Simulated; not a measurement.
# Pb4F4Cl4, PBE: a self-consistent calculation at fixed positions

Program: an electronic-structure code (development build), plane waves with its own PAW datasets. The cell is disordered. It was generated, and needn't be a real material.

## Input

Lengths are in Å, energies in eV and positions fractional. Keys for the starting density, mixing and convergence are left out.

```yaml
crystal:
  lattice:
    - [5.689783, -0.73755, -0.803403]
    - [1.274327, 6.739753, 0.015215]
    - [-1.292818, -0.439121, 6.36984]
  atoms:
    - { symbol: Pb, position: [0.341209, 0.5304, 0.039653] }
    - { symbol: Pb, position: [0.547451, 0.653712, 0.528608] }
    - { symbol: Pb, position: [0.879575, 0.237054, 0.580615] }
    - { symbol: Pb, position: [0.613258, 0.005589, 0.861004] }
    - { symbol: F, position: [0.198663, 0.096283, 0.919715] }
    - { symbol: F, position: [0.015041, 0.800964, 0.913208] }
    - { symbol: F, position: [0.40534, 0.205764, 0.233313] }
    - { symbol: F, position: [0.363831, 0.041504, 0.47296] }
    - { symbol: Cl, position: [0.400852, 0.336092, 0.660005] }
    - { symbol: Cl, position: [0.044477, 0.05368, 0.196298] }
    - { symbol: Cl, position: [0.069937, 0.628616, 0.595175] }
    - { symbol: Cl, position: [0.645172, 0.918963, 0.271554] }
kpoints:
  mp_grid: { grid: [4, 3, 3], shift: [0.0, 0.0, 0.5] }
magnetization:
  spin_polarized: false
scf:
  occupations: { method: fermi_dirac }
  lower_state_search: "off"
hamiltonian:
  pseudopotentials: { kind: paw }
  xc: pbe
basis:
  ecutwfc: 420
```

## Result

- Free energy: -55172.1709 eV per cell, -4597.6809 eV per atom (its zero depends on the PAW datasets)
- Energy extrapolated to zero smearing: -55172.1051 eV per cell
- Valence electrons: 112
- k-points at the start of the run: 19
- Spin: not polarised

Electrons near each atom are the smooth valence density's integral over a sphere (radii in Å: Pb 1.40, F 0.96, Cl 1.28). The spheres may overlap, only waves up to 11 Å⁻¹ are summed, and the values aren't ionic charges.

| Atom | Electrons |
|---|---|
| Pb 1 | 11.78 |
| Pb 2 | 11.93 |
| Pb 3 | 11.78 |
| Pb 4 | 11.89 |
| F 5 | 6.62 |
| F 6 | 6.65 |
| F 7 | 6.63 |
| F 8 | 6.68 |
| Cl 9 | 6.30 |
| Cl 10 | 6.11 |
| Cl 11 | 6.22 |
| Cl 12 | 6.23 |

Long-wave Fourier components of the smooth valence density, as its integral over the cell times exp(-iG·r), in electrons:

| h k l | d, Å | Re | Im |
|---|---|---|---|
| 0 1 0 | 6.822 | 14.3 | -5.64 |
| 0 0 1 | 6.144 | -4.16 | 9.46 |
| 1 0 0 | 5.483 | -15.5 | -9.53 |
| 1 0 -1 | 4.947 | 9.77 | -17.5 |
| 0 1 -1 | 4.778 | 9.00 | 6.69 |
| 0 1 1 | 4.379 | 6.48 | 0.68 |
| 1 1 0 | 4.329 | -1.90 | 7.07 |
| 1 -1 0 | 4.220 | 7.46 | 8.76 |
| 1 1 -1 | 4.197 | 4.11 | 19.2 |
| 1 -1 -1 | 3.837 | 9.13 | 7.15 |
| 1 0 1 | 3.566 | -0.68 | -5.35 |
| 0 2 0 | 3.411 | 5.38 | -20.2 |
| 1 -1 1 | 3.205 | 5.88 | -9.02 |
| 1 0 -2 | 3.140 | 1.94 | -4.47 |

This state isn't known to be the ground state.
